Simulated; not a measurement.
# Co8B2Pr2, PBE +U: a self-consistent calculation at fixed positions

Program: an electronic-structure code (development build), plane waves with its own PAW datasets. The cell is strained, with displaced atoms. It was generated, and needn't be a real material.

## Input

Lengths are in Å, energies in eV and positions fractional. Keys for the starting density, mixing and convergence are left out.

```yaml
crystal:
  lattice:
    - [5.2817, -0.032484, 0.030149]
    - [-2.668981, 4.55908, -0.022646]
    - [0.040576, -0.011766, 6.80682]
  atoms:
    - { symbol: Co, position: [0.33822, 0.615257, 0.9989] }
    - { symbol: Co, position: [0.672242, 0.348129, 0.989462] }
    - { symbol: B, position: [0.357764, 0.698346, 0.49451] }
    - { symbol: B, position: [0.667887, 0.380101, 0.500371] }
    - { symbol: Co, position: [0.473561, 0.988567, 0.29003] }
    - { symbol: Co, position: [0.548109, 0.518607, 0.286339] }
    - { symbol: Co, position: [0.029703, 0.514666, 0.261008] }
    - { symbol: Co, position: [0.986188, 0.486051, 0.75876] }
    - { symbol: Co, position: [0.488956, 0.525541, 0.735166] }
    - { symbol: Co, position: [0.504011, 0.014069, 0.70825] }
    - { symbol: Pr, position: [0.982914, 0.99325, 0.970006] }
    - { symbol: Pr, position: [0.975554, 0.990151, 0.518382] }
kpoints:
  mp_grid: { grid: [4, 4, 3], shift: [0.5, 0.5, 0.0] }
magnetization:
  spin_polarized: false
scf:
  occupations: { method: fermi_dirac, width: 0.0111 }
hamiltonian:
  pseudopotentials: { kind: paw }
  xc: pbe
  hubbard:
    projectors: all-electron-ortho-atomic
    sites: [{ species: Pr, l: f, u: 3.64, j: 0.71 }]
basis:
  ecutwfc: 420
```

## Result

- Free energy: -55185.0637 eV per cell, -4598.7553 eV per atom (its zero depends on the PAW datasets)
- Energy extrapolated to zero smearing: -55185.0589 eV per cell
- Valence electrons: 168
- k-points at the start of the run: 24
- Spin: not polarised

Electrons near each atom are the smooth valence density's integral over a sphere (radii in Å: Co 1.39, B 1.15, Pr 1.40). The spheres may overlap, only waves up to 11 Å⁻¹ are summed, and the values aren't ionic charges.

| Atom | Electrons |
|---|---|
| Co 1 | 17.06 |
| Co 2 | 16.96 |
| B 3 | 2.94 |
| B 4 | 2.91 |
| Co 5 | 16.87 |
| Co 6 | 17.05 |
| Co 7 | 16.78 |
| Co 8 | 17.00 |
| Co 9 | 17.18 |
| Co 10 | 16.92 |
| Pr 11 | 10.48 |
| Pr 12 | 10.53 |

Eigenvalues of the Hubbard occupation matrices (for one spin):

- Pr 11 4f: 0.01 0.02 0.02 0.05 0.06 0.07 0.83
- Pr 12 4f: 0.02 0.02 0.02 0.05 0.06 0.07 0.83

Long-wave Fourier components of the smooth valence density, as its integral over the cell times exp(-iG·r), in electrons:

| h k l | d, Å | Re | Im |
|---|---|---|---|
| 0 0 1 | 6.806 | 13.1 | 4.66 |
| 1 -1 0 | 4.590 | -23.5 | 2.20 |
| 0 1 0 | 4.543 | -33.7 | 3.15 |
| 1 0 0 | 4.542 | -28.9 | 2.81 |
| 1 -1 1 | 3.827 | -8.61 | 4.09 |
| 1 0 1 | 3.792 | -3.08 | 0.73 |
| 1 -1 -1 | 3.785 | -0.16 | 0.17 |
| 0 1 -1 | 3.784 | -23.8 | -4.84 |
| 0 1 1 | 3.773 | -14.4 | -2.06 |
| 1 0 -1 | 3.763 | 1.78 | -1.16 |
| 0 0 2 | 3.403 | -32.5 | 9.54 |
| 1 -1 2 | 2.749 | 26.2 | 1.78 |
| 1 0 2 | 2.734 | 13.4 | 2.03 |
| 0 1 -2 | 2.728 | 17.4 | 2.69 |

This state isn't known to be the ground state.
